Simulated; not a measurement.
# TePr, HSE06: a self-consistent calculation at fixed positions

Program: an electronic-structure code (development build), plane waves with its own PAW datasets. The cell is a known structure type with other elements put in, at an estimated volume. It was generated, and needn't be a real material.

## Input

Lengths are in Å, energies in eV and positions fractional. Keys for the starting density, mixing and convergence are left out.

```yaml
crystal:
  lattice:
    - [4.003963, 0.0, 0.0]
    - [0.0, 4.003963, 0.0]
    - [0.0, 0.0, 4.003963]
  atoms:
    - { symbol: Te, position: [0.0, 0.0, 0.0] }
    - { symbol: Pr, position: [0.5, 0.5, 0.5] }
kpoints:
  mp_grid: { grid: [3, 3, 3], shift: [0, 0, 0] }
magnetization:
  spin_polarized: false
scf:
  occupations: { method: fermi_dirac }
hamiltonian:
  pseudopotentials: { kind: paw }
  xc: hse06
basis:
  ecutwfc: 420
```

## Result

The hybrid ran on the mesh above. Its free energy and density were then corrected to a 5×5×5 mesh, by adding the change that a PBE run showed between the two meshes.

- Free energy: -13923.4169 eV per cell, -6961.7085 eV per atom (its zero depends on the PAW datasets)
- Valence electrons: 29
- Spin: not polarised

Electrons near each atom are the smooth valence density's integral over a sphere (radii in Å: Te 1.40, Pr 1.40). The spheres may overlap, only waves up to 11 Å⁻¹ are summed, and the values aren't ionic charges.

| Atom | Electrons |
|---|---|
| Te 1 | 14.16 |
| Pr 2 | 10.28 |

Long-wave Fourier components of the smooth valence density, as its integral over the cell times exp(-iG·r), in electrons:

| h k l | d, Å | Re | Im |
|---|---|---|---|
| 0 0 1 | 4.004 | 3.96 | 0.00 |
| 0 1 0 | 4.004 | 3.96 | 0.00 |
| 1 0 0 | 4.004 | 3.96 | 0.00 |
| 0 1 1 | 2.831 | 14.0 | 0.00 |
| 0 1 -1 | 2.831 | 14.0 | 0.00 |
| 1 0 1 | 2.831 | 13.9 | 0.00 |
| 1 0 -1 | 2.831 | 14.0 | 0.00 |
| 1 1 0 | 2.831 | 14.0 | 0.00 |
| 1 -1 0 | 2.831 | 14.0 | 0.00 |
| 1 1 1 | 2.312 | 3.60 | 0.00 |
| 1 1 -1 | 2.312 | 3.64 | 0.00 |
| 1 -1 1 | 2.312 | 3.60 | 0.00 |
| 1 -1 -1 | 2.312 | 3.64 | 0.00 |
| 0 0 2 | 2.002 | 8.45 | 0.00 |

A later search on this cell and these settings reached a state 176 meV per atom lower, so the state above isn't the ground state.
